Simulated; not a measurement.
# Ag2AsPbO4, PBE: a self-consistent calculation at fixed positions

Program: an electronic-structure code (development build), plane waves with its own PAW datasets. The cell is a known structure type with other elements put in, then strained and with its atoms displaced. It was generated, and needn't be a real material.

## Input

Lengths are in Å, energies in eV and positions fractional. Keys for the starting density, mixing and convergence are left out.

```yaml
crystal:
  lattice:
    - [-2.868833, 2.870416, 3.445145]
    - [2.868653, -2.873937, 3.44793]
    - [2.870548, 2.875652, -3.44808]
  atoms:
    - { symbol: Ag, position: [0.250077, 0.752954, 0.494934] }
    - { symbol: Ag, position: [0.756404, 0.265906, 0.501381] }
    - { symbol: As, position: [0.995639, 0.009975, 0.004195] }
    - { symbol: Pb, position: [0.499303, 0.50528, 0.008735] }
    - { symbol: O, position: [0.029208, 0.70901, 0.99355] }
    - { symbol: O, position: [0.333091, 0.309579, 0.338029] }
    - { symbol: O, position: [0.688474, 0.026468, 0.989258] }
    - { symbol: O, position: [0.952237, 0.959167, 0.654297] }
kpoints:
  mp_grid: { grid: [4, 4, 5], shift: [0.0, 0.0, 0.0] }
magnetization:
  spin_polarized: false
scf:
  occupations: { method: fermi_dirac }
  lower_state_search: "off"
hamiltonian:
  pseudopotentials: { kind: paw }
  xc: pbe
basis:
  ecutwfc: 420
```

## Result

- Free energy: -34207.8484 eV per cell, -4275.9810 eV per atom (its zero depends on the PAW datasets)
- Energy extrapolated to zero smearing: -34207.8119 eV per cell
- Valence electrons: 91
- k-points at the start of the run: 42
- Spin: not polarised

Electrons near each atom are the smooth valence density's integral over a sphere (radii in Å: Ag 1.40, As 1.40, Pb 1.40, O 0.95). The spheres may overlap, only waves up to 11 Å⁻¹ are summed, and the values aren't ionic charges.

| Atom | Electrons |
|---|---|
| Ag 1 | 18.05 |
| Ag 2 | 18.11 |
| As 3 | 17.39 |
| Pb 4 | 11.79 |
| O 5 | 5.85 |
| O 6 | 5.75 |
| O 7 | 5.84 |
| O 8 | 5.78 |

Long-wave Fourier components of the smooth valence density, as its integral over the cell times exp(-iG·r), in electrons:

| h k l | d, Å | Re | Im |
|---|---|---|---|
| 0 1 -1 | 4.416 | 9.89 | -0.79 |
| 1 0 0 | 4.412 | 8.12 | 1.17 |
| 1 0 -1 | 4.411 | 9.07 | -1.01 |
| 0 1 0 | 4.410 | 7.62 | 0.34 |
| 0 0 1 | 4.062 | -4.37 | -0.74 |
| 1 -1 0 | 4.059 | -3.70 | -0.59 |
| 1 1 -1 | 3.446 | -11.1 | 2.87 |
| 1 -1 1 | 2.873 | 31.5 | 1.42 |
| 1 -1 -1 | 2.870 | 33.0 | 2.66 |
| 1 1 -2 | 2.629 | 38.4 | 9.74 |
| 0 2 -1 | 2.628 | 36.9 | -15.4 |
| 1 1 0 | 2.627 | 37.8 | 11.0 |
| 2 0 -1 | 2.626 | 36.8 | -12.0 |
| 0 1 -2 | 2.409 | 0.96 | 7.99 |

This state isn't known to be the ground state.
